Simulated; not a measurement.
# Au4I4, a composed functional: a self-consistent calculation at fixed positions

Program: an electronic-structure code (development build), plane waves with its own PAW datasets. The cell is a known structure type with other elements put in, at an estimated volume. It was generated, and needn't be a real material.

## Input

Lengths are in Å, energies in eV and positions fractional. Keys for the starting density, mixing and convergence are left out.

```yaml
crystal:
  lattice:
    - [-3.7665, 3.7665, 5.021277]
    - [3.7665, -3.7665, 5.021277]
    - [3.7665, 3.7665, -5.021277]
  atoms:
    - { symbol: Au, position: [0.0, 0.0, 0.0] }
    - { symbol: Au, position: [0.0, 0.5, 0.0] }
    - { symbol: Au, position: [0.5, 0.0, 0.5] }
    - { symbol: Au, position: [0.0, 0.0, 0.5] }
    - { symbol: I, position: [0.43, 0.18, 0.25] }
    - { symbol: I, position: [0.18, 0.43, 0.75] }
    - { symbol: I, position: [0.57, 0.82, 0.75] }
    - { symbol: I, position: [0.82, 0.57, 0.25] }
kpoints:
  mp_grid: { grid: [3, 3, 4], shift: [0.0, 0.0, 0.5] }
magnetization:
  spin_polarized: false
scf:
  occupations: { method: gaussian, width: 0.0511 }
  lower_state_search: "off"
hamiltonian:
  pseudopotentials: { kind: paw }
  xc:
    exchange: { pbe: { weight: 1.0, kappa: 0.873, mu: 0.1279 } }
    correlation: { pbe: { weight: 1.0, beta: 0.0365 } }
basis:
  ecutwfc: 420
```

## Result

- Free energy: -81869.5441 eV per cell, -10233.6930 eV per atom (its zero depends on the PAW datasets)
- Energy extrapolated to zero smearing: -81869.5441 eV per cell
- Valence electrons: 144
- k-points at the start of the run: 12
- Spin: not polarised

Electrons near each atom are the smooth valence density's integral over a sphere (radii in Å: Au 1.40, I 1.40). The spheres may overlap, only waves up to 11 Å⁻¹ are summed, and the values aren't ionic charges.

| Atom | Electrons |
|---|---|
| Au 1 | 17.76 |
| Au 2 | 17.76 |
| Au 3 | 17.76 |
| Au 4 | 17.76 |
| I 5 | 15.11 |
| I 6 | 15.11 |
| I 7 | 15.11 |
| I 8 | 15.11 |

Long-wave Fourier components of the smooth valence density, as the integral over the cell of the density times exp(-iG·r), in electrons:

| h k l | d, Å | Re | Im |
|---|---|---|---|
| 0 1 0 | 6.026 | 19.4 | 0.00 |
| 0 1 -1 | 6.026 | -19.4 | 0.00 |
| 1 0 0 | 6.026 | 19.4 | 0.00 |
| 1 0 -1 | 6.026 | 19.4 | 0.00 |
| 1 -1 1 | 3.767 | -47.5 | 0.00 |
| 1 -1 -1 | 3.767 | 47.5 | 0.00 |
| 0 2 -1 | 3.654 | 36.0 | 0.00 |
| 1 1 0 | 3.654 | -36.0 | 0.00 |
| 1 1 -2 | 3.654 | 36.0 | 0.00 |
| 2 0 -1 | 3.654 | -36.0 | 0.00 |
| 0 1 1 | 3.194 | -34.7 | 0.00 |
| 0 1 -2 | 3.194 | 34.7 | 0.00 |
| 1 0 1 | 3.194 | 34.7 | 0.00 |
| 1 0 -2 | 3.194 | 34.7 | 0.00 |

This state isn't known to be the ground state.
